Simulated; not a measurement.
# Cu2NdNi2, BLYP +U: a self-consistent calculation at fixed positions

Program: an electronic-structure code (development build), plane waves with its own PAW datasets. The cell is a known structure type with other elements put in, at an estimated volume. It was generated, and needn't be a real material.

## Input

Lengths are in Å, energies in eV and positions fractional. Keys for the starting density, mixing and convergence are left out.

```yaml
crystal:
  lattice:
    - [0.0, 3.905409, 0.0]
    - [3.905409, 0.0, 0.0]
    - [1.952704, 1.952704, -4.503268]
  atoms:
    - { symbol: Cu, position: [0.375, 0.375, 0.25] }
    - { symbol: Cu, position: [0.625, 0.625, 0.75] }
    - { symbol: Nd, position: [0.0, 0.0, 0.0] }
    - { symbol: Ni, position: [0.75, 0.25, 0.5] }
    - { symbol: Ni, position: [0.25, 0.75, 0.5] }
kpoints:
  mp_grid: { grid: [5, 5, 4], shift: [0.5, 0.5, 0.5] }
magnetization:
  spin_polarized: false
scf:
  occupations: { method: fermi_dirac }
hamiltonian:
  pseudopotentials: { kind: paw }
  xc: blyp
  hubbard:
    projectors: all-electron-ortho-atomic
    sites:
      - { species: Cu, l: d, u: 2.93, j: 0.41 }
      - { species: Nd, l: f, u: 8.0, j: 0.94 }
      - { species: Ni, l: d, u: 5.91, j: 0.81 }
basis:
  ecutwfc: 420
```

## Result

- Free energy: -32306.1339 eV per cell, -6461.2268 eV per atom (its zero depends on the PAW datasets)
- Energy extrapolated to zero smearing: -32306.0678 eV per cell
- Valence electrons: 88
- k-points at the start of the run: 50 (the crystal's symmetry wasn't imposed)
- Spin: not polarised

Electrons near each atom are the smooth valence density's integral over a sphere (radii in Å: Cu 1.40, Nd 1.40, Ni 1.38). The spheres may overlap, only waves up to 11 Å⁻¹ are summed, and the values aren't ionic charges.

| Atom | Electrons |
|---|---|
| Cu 1 | 19.21 |
| Cu 2 | 19.21 |
| Nd 3 | 11.65 |
| Ni 4 | 18.08 |
| Ni 5 | 18.08 |

Eigenvalues of the Hubbard occupation matrices (for one spin):

- Cu 1 3d: 0.97 0.98 0.98 0.98 0.98
- Cu 2 3d: 0.97 0.98 0.98 0.98 0.98
- Nd 3 4f: 0.00 0.00 0.01 0.01 0.01 0.74 0.98
- Ni 4 3d: 0.88 0.91 0.93 0.93 0.94
- Ni 5 3d: 0.88 0.91 0.93 0.93 0.94

Long-wave Fourier components of the smooth valence density, as its integral over the cell times exp(-iG·r), in electrons:

| h k l | d, Å | Re | Im |
|---|---|---|---|
| 0 0 1 | 4.503 | -22.0 | 0.00 |
| 0 1 0 | 3.583 | -14.2 | 0.00 |
| 1 0 0 | 3.583 | -14.2 | 0.00 |
| 0 1 1 | 3.583 | -14.2 | 0.00 |
| 1 0 1 | 3.583 | -14.2 | 0.00 |
| 1 -1 0 | 2.761 | 7.72 | 0.00 |
| 1 1 1 | 2.761 | 7.69 | 0.00 |
| 0 1 -1 | 2.380 | 22.9 | 0.00 |
| 1 0 -1 | 2.380 | 22.9 | 0.00 |
| 0 1 2 | 2.380 | 22.9 | 0.00 |
| 1 0 2 | 2.380 | 22.9 | 0.00 |
| 1 1 0 | 2.354 | 28.6 | 0.00 |
| 1 -1 1 | 2.354 | 28.6 | 0.00 |
| 1 -1 -1 | 2.354 | 28.6 | 0.00 |

This state isn't known to be the ground state.
